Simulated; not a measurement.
# Se2Ti, HSE06: a self-consistent calculation at fixed positions

Program: an electronic-structure code (development build), plane waves with its own PAW datasets. The cell is a known structure type with other elements put in, at an estimated volume. It was generated, and needn't be a real material.

## Input

Lengths are in Å, energies in eV and positions fractional. Keys for the starting density, mixing and convergence are left out.

```yaml
crystal:
  lattice:
    - [0.89458528, -3.31779351, 0.0]
    - [0.89458528, -1.53828935, -2.93962799]
    - [6.59970801, 0.0, 0.0]
  atoms:
    - { symbol: Se, position: [0.75, 0.75, 0.75] }
    - { symbol: Se, position: [0.25, 0.25, 0.25] }
    - { symbol: Ti, position: [0.0, 0.0, 0.0], spin: 1.0 }
kpoints:
  mp_grid: { grid: [4, 4, 2], shift: [0, 0, 0] }
magnetization:
  spin_polarized: true
scf:
  occupations: { method: fermi_dirac }
hamiltonian:
  pseudopotentials: { kind: paw }
  xc: hse06
basis:
  ecutwfc: 420
```

## Result

The hybrid ran on the mesh above. Its free energy and density were then corrected to a 6×6×3 mesh, by adding the change that a PBE run showed between the two meshes.

- Free energy: -13443.6976 eV per cell, -4481.2325 eV per atom (its zero depends on the PAW datasets)
- Valence electrons: 44
- k-points at the start of the run: 14
- Spin: collinear, with every site's spin moment under 0.01 μB

Electrons near each atom are the smooth valence density's integral over a sphere (radii in Å: Se 1.40, Ti 1.40). The spheres may overlap, only waves up to 11 Å⁻¹ are summed, and the values aren't ionic charges.

| Atom | Electrons |
|---|---|
| Se 1 | 15.12 |
| Se 2 | 15.12 |
| Ti 3 | 11.04 |

Long-wave Fourier components of the smooth valence density, as its integral over the cell times exp(-iG·r), in electrons:

| h k l | d, Å | Re | Im |
|---|---|---|---|
| 0 0 1 | 6.295 | 10.4 | 0.00 |
| 0 0 2 | 3.147 | -15.0 | 0.00 |
| 0 1 0 | 2.940 | 7.06 | 0.00 |
| 1 0 0 | 2.940 | 7.06 | 0.00 |
| 1 1 1 | 2.940 | 7.06 | 0.00 |
| 0 1 1 | 2.838 | -14.1 | 0.00 |
| 1 0 1 | 2.838 | -14.1 | 0.00 |
| 1 1 0 | 2.838 | -14.1 | 0.00 |
| 1 0 -1 | 2.518 | 25.3 | 0.00 |
| 1 1 2 | 2.518 | 25.3 | 0.00 |
| 0 1 -1 | 2.518 | 25.3 | 0.00 |
| 0 1 2 | 2.337 | 5.60 | 0.00 |
| 1 0 2 | 2.337 | 5.60 | 0.00 |
| 1 1 -1 | 2.337 | 5.60 | 0.00 |

This state isn't known to be the ground state.
